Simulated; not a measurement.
# Cs2Hg2F6, r2SCAN: a self-consistent calculation at fixed positions

Program: an electronic-structure code (development build), plane waves with its own PAW datasets. The cell is strained, with displaced atoms. It was generated, and needn't be a real material. It carries a charge of -1 e.

## Input

Lengths are in Å, energies in eV and positions fractional. Keys for the starting density, mixing and convergence are left out.

```yaml
crystal:
  lattice:
    - [4.368306, 0.045563, -4.433597]
    - [0.013597, 4.380629, -0.031966]
    - [4.343512, -0.018369, 4.408804]
  atoms:
    - { symbol: Cs, position: [0.00181, 0.998817, 0.995427], spin: 0.1 }
    - { symbol: Cs, position: [0.490699, 0.003122, 0.502765], spin: 0.1 }
    - { symbol: Hg, position: [0.004518, 0.513204, 0.498166], spin: 0.1 }
    - { symbol: Hg, position: [0.50589, 0.479526, 0.006381], spin: 0.1 }
    - { symbol: F, position: [0.245334, 0.509845, 0.728235], spin: 0.1 }
    - { symbol: F, position: [0.741981, 0.501474, 0.255487], spin: 0.1 }
    - { symbol: F, position: [0.010641, 0.989333, 0.508126], spin: 0.1 }
    - { symbol: F, position: [0.498622, 0.988247, 0.998179], spin: 0.1 }
    - { symbol: F, position: [0.257909, 0.505997, 0.263364], spin: 0.1 }
    - { symbol: F, position: [0.750698, 0.496477, 0.739851], spin: 0.1 }
kpoints:
  mp_grid: { grid: [3, 4, 3], shift: [0.5, 0.5, 0.5] }
magnetization:
  spin_polarized: true
scf:
  occupations: { method: fermi_dirac, width: 0.0776 }
hamiltonian:
  pseudopotentials: { kind: paw }
  xc: r2scan
basis:
  ecutwfc: 500
total_charge: -1.0
```

## Result

- Free energy: -43879.0815 eV per cell, -4387.9082 eV per atom (its zero depends on the PAW datasets)
- Energy extrapolated to zero smearing: -43879.0652 eV per cell
- Valence electrons: 101
- k-points at the start of the run: 18
- Spin: collinear, with every site's spin moment under 0.01 μB

Electrons near each atom are the smooth valence density's integral over a sphere (radii in Å: Cs 1.40, Hg 1.40, F 0.96). The spheres may overlap, only waves up to 11 Å⁻¹ are summed, and the values aren't ionic charges.

| Atom | Electrons |
|---|---|
| Cs 1 | 6.74 |
| Cs 2 | 6.75 |
| Hg 3 | 18.88 |
| Hg 4 | 18.82 |
| F 5 | 6.78 |
| F 6 | 6.77 |
| F 7 | 6.77 |
| F 8 | 6.75 |
| F 9 | 6.77 |
| F 10 | 6.75 |

Long-wave Fourier components of the smooth valence density, as the integral over the cell of the density times exp(-iG·r), in electrons:

| h k l | d, Å | Re | Im |
|---|---|---|---|
| 1 0 0 | 6.223 | -0.56 | -0.82 |
| 0 0 1 | 6.188 | -2.10 | -0.21 |
| 1 0 -1 | 4.421 | -33.9 | 0.81 |
| 0 1 0 | 4.380 | -33.7 | 0.64 |
| 1 0 1 | 4.356 | -33.8 | 3.96 |
| 1 1 0 | 3.607 | 1.17 | 2.19 |
| 0 1 -1 | 3.585 | 1.96 | -4.22 |
| 0 1 1 | 3.566 | 1.88 | -1.57 |
| 1 -1 0 | 3.558 | -0.44 | -3.89 |
| 1 1 -1 | 3.134 | 20.9 | -0.72 |
| 2 0 0 | 3.111 | 20.9 | -2.29 |
| 1 1 1 | 3.098 | 20.8 | -1.77 |
| 0 0 2 | 3.094 | 21.1 | -1.97 |
| 1 -1 -1 | 3.089 | 20.7 | 0.34 |

This state isn't known to be the ground state.
